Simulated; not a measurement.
# P4Ge4, PBE: a self-consistent calculation at fixed positions

Program: an electronic-structure code (development build), plane waves with its own PAW datasets. The cell is strained, with displaced atoms. It was generated, and needn't be a real material.

## Input

Lengths are in Å, energies in eV and positions fractional. Keys for the starting density, mixing and convergence are left out.

```yaml
crystal:
  lattice:
    - [-1.795813, 1.800184, 2.831731]
    - [5.387059, 1.795776, 2.834289]
    - [1.791405, 5.395258, -2.831168]
  atoms:
    - { symbol: P, position: [0.953267, 0.240576, 0.274061] }
    - { symbol: P, position: [0.41075, 0.703645, 0.258573] }
    - { symbol: P, position: [0.427937, 0.215467, 0.72116] }
    - { symbol: P, position: [0.823518, 0.719928, 0.771349] }
    - { symbol: Ge, position: [0.082735, 0.010044, 0.002696] }
    - { symbol: Ge, position: [0.548755, 0.473288, 0.00586] }
    - { symbol: Ge, position: [0.520689, 0.996074, 0.484223] }
    - { symbol: Ge, position: [0.03667, 0.528898, 0.487463] }
kpoints:
  mp_grid: { grid: [5, 3, 3], shift: [0.5, 0.0, 0.5] }
magnetization:
  spin_polarized: false
scf:
  occupations: { method: fermi_dirac }
  lower_state_search: "off"
hamiltonian:
  pseudopotentials: { kind: paw }
  xc: pbe
basis:
  ecutwfc: 420
```

## Result

- Free energy: -20200.8822 eV per cell, -2525.1103 eV per atom (its zero depends on the PAW datasets)
- Energy extrapolated to zero smearing: -20200.8445 eV per cell
- Valence electrons: 76
- k-points at the start of the run: 23
- Spin: not polarised

Electrons near each atom are the smooth valence density's integral over a sphere (radii in Å: P 1.39, Ge 1.40). The spheres may overlap, only waves up to 11 Å⁻¹ are summed, and the values aren't ionic charges.

| Atom | Electrons |
|---|---|
| P 1 | 4.62 |
| P 2 | 4.69 |
| P 3 | 4.53 |
| P 4 | 4.64 |
| Ge 5 | 12.86 |
| Ge 6 | 13.11 |
| Ge 7 | 13.06 |
| Ge 8 | 13.07 |

Long-wave Fourier components of the smooth valence density, as its integral over the cell times exp(-iG·r), in electrons:

| h k l | d, Å | Re | Im |
|---|---|---|---|
| 0 0 1 | 6.073 | -0.86 | -2.90 |
| 0 1 0 | 6.068 | -0.44 | -0.46 |
| 0 1 1 | 5.080 | -0.27 | -2.91 |
| 0 1 -1 | 3.785 | -0.18 | -4.26 |
| 1 0 0 | 3.784 | -2.01 | -2.59 |
| 1 1 0 | 3.344 | -1.92 | -3.02 |
| 1 0 -1 | 3.341 | 1.13 | 0.14 |
| 1 0 1 | 3.096 | -1.79 | -1.21 |
| 0 1 2 | 3.093 | -0.68 | 0.20 |
| 1 -1 0 | 3.092 | -0.99 | -6.08 |
| 0 2 1 | 3.091 | 0.62 | 2.92 |
| 1 1 1 | 3.037 | 31.5 | -15.0 |
| 0 0 2 | 3.037 | 31.4 | 2.98 |
| 0 2 0 | 3.034 | 30.8 | -3.65 |

This state isn't known to be the ground state.
